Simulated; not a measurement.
# Sb4Bi2Ba4, PBE: a self-consistent calculation at fixed positions

Program: an electronic-structure code (development build), plane waves with its own PAW datasets. The cell is a crystal's, with a point defect. It was generated, and needn't be a real material.

## Input

Lengths are in Å, energies in eV and positions fractional. Keys for the starting density, mixing and convergence are left out.

```yaml
crystal:
  lattice:
    - [2.461289, 4.003416, 5.061244]
    - [4.891825, -7.937122, -0.039214]
    - [2.441759, 3.940717, -5.003082]
  atoms:
    - { symbol: Sb, position: [0.016945, 0.980462, 0.014582] }
    - { symbol: Bi, position: [0.50184, 0.515087, 0.487323] }
    - { symbol: Ba, position: [0.940282, 0.247301, 0.52983] }
    - { symbol: Ba, position: [0.471932, 0.742011, 0.052928] }
    - { symbol: Ba, position: [0.560957, 0.226447, 0.997399] }
    - { symbol: Ba, position: [0.004761, 0.745243, 0.47414] }
    - { symbol: Sb, position: [0.072633, 0.396393, 0.139564] }
    - { symbol: Sb, position: [0.589647, 0.873164, 0.62653] }
    - { symbol: Bi, position: [0.410246, 0.108267, 0.39771] }
    - { symbol: Sb, position: [0.874971, 0.598193, 0.940623] }
kpoints:
  mp_grid: { grid: [3, 2, 3], shift: [0.0, 0.5, 0.0] }
magnetization:
  spin_polarized: false
scf:
  occupations: { method: fermi_dirac }
  lower_state_search: "off"
hamiltonian:
  pseudopotentials: { kind: paw }
  xc: pbe
basis:
  ecutwfc: 420
```

## Result

- Free energy: -74536.7519 eV per cell, -7453.6752 eV per atom (its zero depends on the PAW datasets)
- Energy extrapolated to zero smearing: -74536.6685 eV per cell
- Valence electrons: 130
- k-points at the start of the run: 9
- Spin: not polarised

Electrons near each atom are the smooth valence density's integral over a sphere (radii in Å: Sb 1.40, Bi 1.40, Ba 1.40). The spheres may overlap, only waves up to 11 Å⁻¹ are summed, and the values aren't ionic charges.

| Atom | Electrons |
|---|---|
| Sb 1 | 12.94 |
| Bi 2 | 12.79 |
| Ba 3 | 7.35 |
| Ba 4 | 7.35 |
| Ba 5 | 7.38 |
| Ba 6 | 7.37 |
| Sb 7 | 13.08 |
| Sb 8 | 13.09 |
| Bi 9 | 12.89 |
| Sb 10 | 13.07 |

Long-wave Fourier components of the smooth valence density, as its integral over the cell times exp(-iG·r), in electrons:

| h k l | d, Å | Re | Im |
|---|---|---|---|
| 0 1 0 | 8.331 | -1.14 | 4.02 |
| 1 0 0 | 6.453 | -0.52 | 6.51 |
| 0 0 1 | 6.392 | 1.29 | -8.03 |
| 1 -1 0 | 6.271 | 2.73 | -1.92 |
| 0 1 -1 | 6.196 | 10.4 | -2.87 |
| 1 0 -1 | 5.032 | 46.1 | 7.66 |
| 1 -1 1 | 4.660 | -4.12 | -4.62 |
| 1 1 0 | 4.410 | -17.6 | -6.12 |
| 0 1 1 | 4.397 | -17.9 | 5.81 |
| 1 -1 -1 | 4.313 | 0.78 | -7.79 |
| 1 1 -1 | 4.301 | -1.74 | -2.36 |
| 1 -2 0 | 4.239 | 2.12 | -11.6 |
| 0 2 -1 | 4.210 | 6.80 | 3.23 |
| 1 0 1 | 4.171 | 13.7 | -2.12 |

This state isn't known to be the ground state.
